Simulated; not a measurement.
# As4Ge2Pb2, r2SCAN: a self-consistent calculation at fixed positions

Program: an electronic-structure code (development build), plane waves with its own PAW datasets. The cell is a known structure type with other elements put in, at an estimated volume. It was generated, and needn't be a real material.

## Input

Lengths are in Å, energies in eV and positions fractional. Keys for the starting density, mixing and convergence are left out.

```yaml
crystal:
  lattice:
    - [0.0, 6.07205, 0.0]
    - [6.07205, 0.0, 0.0]
    - [3.036025, 3.036025, -5.970314]
  atoms:
    - { symbol: As, position: [0.375, 0.389, 0.75] }
    - { symbol: As, position: [0.611, 0.125, 0.25] }
    - { symbol: As, position: [0.875, 0.861, 0.75] }
    - { symbol: As, position: [0.139, 0.625, 0.25] }
    - { symbol: Ge, position: [0.5, 0.5, 0.0] }
    - { symbol: Ge, position: [0.25, 0.75, 0.5] }
    - { symbol: Pb, position: [0.0, 0.0, 0.0] }
    - { symbol: Pb, position: [0.75, 0.25, 0.5] }
kpoints:
  mp_grid: { grid: [4, 4, 3], shift: [0.0, 0.0, 0.0] }
magnetization:
  spin_polarized: false
scf:
  occupations: { method: fermi_dirac, width: 0.0343 }
  lower_state_search: "off"
hamiltonian:
  pseudopotentials: { kind: paw }
  xc: r2scan
basis:
  ecutwfc: 500
```

## Result

- Free energy: -51903.2724 eV per cell, -6487.9091 eV per atom (its zero depends on the PAW datasets)
- Energy extrapolated to zero smearing: -51903.2580 eV per cell
- Valence electrons: 116
- k-points at the start of the run: 17
- Spin: not polarised

Electrons near each atom are the smooth valence density's integral over a sphere (radii in Å: As 1.40, Ge 1.40, Pb 1.40). The spheres may overlap, only waves up to 11 Å⁻¹ are summed, and the values aren't ionic charges.

| Atom | Electrons |
|---|---|
| As 1 | 14.14 |
| As 2 | 14.14 |
| As 3 | 14.14 |
| As 4 | 14.14 |
| Ge 5 | 12.84 |
| Ge 6 | 12.84 |
| Pb 7 | 12.19 |
| Pb 8 | 12.19 |

Long-wave Fourier components of the smooth valence density, as its integral over the cell times exp(-iG·r), in electrons:

| h k l | d, Å | Re | Im |
|---|---|---|---|
| 0 1 0 | 5.412 | -2.61 | 2.61 |
| 0 1 1 | 5.412 | -2.61 | -2.61 |
| 1 0 0 | 5.412 | -2.61 | -2.61 |
| 1 0 1 | 5.412 | -2.61 | 2.61 |
| 1 1 0 | 3.486 | 38.0 | 43.9 |
| 1 1 2 | 3.486 | 38.0 | -44.0 |
| 1 -1 1 | 3.486 | 38.0 | 44.0 |
| 1 -1 -1 | 3.486 | 38.0 | -44.0 |
| 0 1 2 | 3.329 | -0.54 | 0.54 |
| 0 1 -1 | 3.329 | -0.54 | -0.54 |
| 1 0 2 | 3.329 | -0.54 | -0.54 |
| 1 0 -1 | 3.329 | -0.54 | 0.54 |
| 0 2 1 | 3.036 | -5.64 | -0.01 |
| 2 0 1 | 3.036 | -5.64 | -0.01 |

This state isn't known to be the ground state.
